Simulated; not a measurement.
# As8Pr4Cu4, a composed functional: a self-consistent calculation at fixed positions

Program: an electronic-structure code (development build), plane waves with its own PAW datasets. The cell is a known structure type with other elements put in, then strained and with its atoms displaced. It was generated, and needn't be a real material.

## Input

Lengths are in Å, energies in eV and positions fractional. Keys for the starting density, mixing and convergence are left out.

```yaml
crystal:
  lattice:
    - [20.306911, -0.116726, 0.090115]
    - [-0.022248, 3.972225, 0.030363]
    - [0.017439, 0.030828, 3.975279]
  atoms:
    - { symbol: As, position: [0.995393, 0.221946, 0.138439] }
    - { symbol: As, position: [0.501698, 0.717497, 0.713162] }
    - { symbol: As, position: [0.488139, 0.243628, 0.2274] }
    - { symbol: As, position: [0.002269, 0.666084, 0.834917] }
    - { symbol: Pr, position: [0.108997, 0.237048, 0.741239] }
    - { symbol: Pr, position: [0.363485, 0.705611, 0.26664] }
    - { symbol: Pr, position: [0.622834, 0.272842, 0.785595] }
    - { symbol: Pr, position: [0.871062, 0.760542, 0.277199] }
    - { symbol: Cu, position: [0.24985, 0.34497, 0.303046] }
    - { symbol: Cu, position: [0.246269, 0.689722, 0.799656] }
    - { symbol: Cu, position: [0.746255, 0.280405, 0.277018] }
    - { symbol: Cu, position: [0.759868, 0.752029, 0.732029] }
    - { symbol: As, position: [0.3415, 0.232304, 0.641061] }
    - { symbol: As, position: [0.158984, 0.72459, 0.215763] }
    - { symbol: As, position: [0.831534, 0.257082, 0.708061] }
    - { symbol: As, position: [0.634622, 0.683313, 0.316341] }
kpoints:
  mp_grid: { grid: [1, 5, 5], shift: [0.5, 0.5, 0.5] }
magnetization:
  spin_polarized: false
scf:
  occupations: { method: fermi_dirac }
  lower_state_search: "off"
hamiltonian:
  pseudopotentials: { kind: paw }
  xc: { exchange: { slater: 0.34, rpw86: 0.66 }, correlation: pbe }
basis:
  ecutwfc: 420
```

## Result

- Free energy: -92691.9046 eV per cell, -5793.2440 eV per atom (its zero depends on the PAW datasets)
- Energy extrapolated to zero smearing: -92691.1112 eV per cell
- Valence electrons: 248
- k-points at the start of the run: 13
- Spin: not polarised

Electrons near each atom are the smooth valence density's integral over a sphere (radii in Å: As 1.40, Pr 1.40, Cu 1.40). The spheres may overlap, only waves up to 11 Å⁻¹ are summed, and the values aren't ionic charges.

| Atom | Electrons |
|---|---|
| As 1 | 14.42 |
| As 2 | 13.91 |
| As 3 | 13.90 |
| As 4 | 14.42 |
| Pr 5 | 10.53 |
| Pr 6 | 10.71 |
| Pr 7 | 10.63 |
| Pr 8 | 10.53 |
| Cu 9 | 18.73 |
| Cu 10 | 18.56 |
| Cu 11 | 18.43 |
| Cu 12 | 18.53 |
| As 13 | 14.46 |
| As 14 | 14.22 |
| As 15 | 14.35 |
| As 16 | 14.26 |

Long-wave Fourier components of the smooth valence density, as its integral over the cell times exp(-iG·r), in electrons:

| h k l | d, Å | Re | Im |
|---|---|---|---|
| 1 0 0 | 20.305 | -0.21 | -1.24 |
| 2 0 0 | 10.153 | -37.1 | 0.90 |
| 3 0 0 | 6.768 | -2.23 | 1.16 |
| 4 0 0 | 5.076 | 46.7 | -13.0 |
| 5 0 0 | 4.061 | 14.7 | -3.24 |
| 0 0 1 | 3.975 | -6.03 | -0.68 |
| 0 1 0 | 3.972 | -31.8 | -1.00 |
| 1 0 1 | 3.907 | 14.6 | -0.35 |
| 1 -1 0 | 3.906 | -1.28 | 9.27 |
| 1 0 -1 | 3.894 | 24.7 | -10.1 |
| 1 1 0 | 3.889 | 5.70 | 9.73 |
| 2 -1 0 | 3.713 | 0.25 | 8.54 |
| 2 0 1 | 3.713 | 12.2 | -9.25 |
| 2 0 -1 | 3.690 | 29.9 | -10.4 |

This state isn't known to be the ground state.
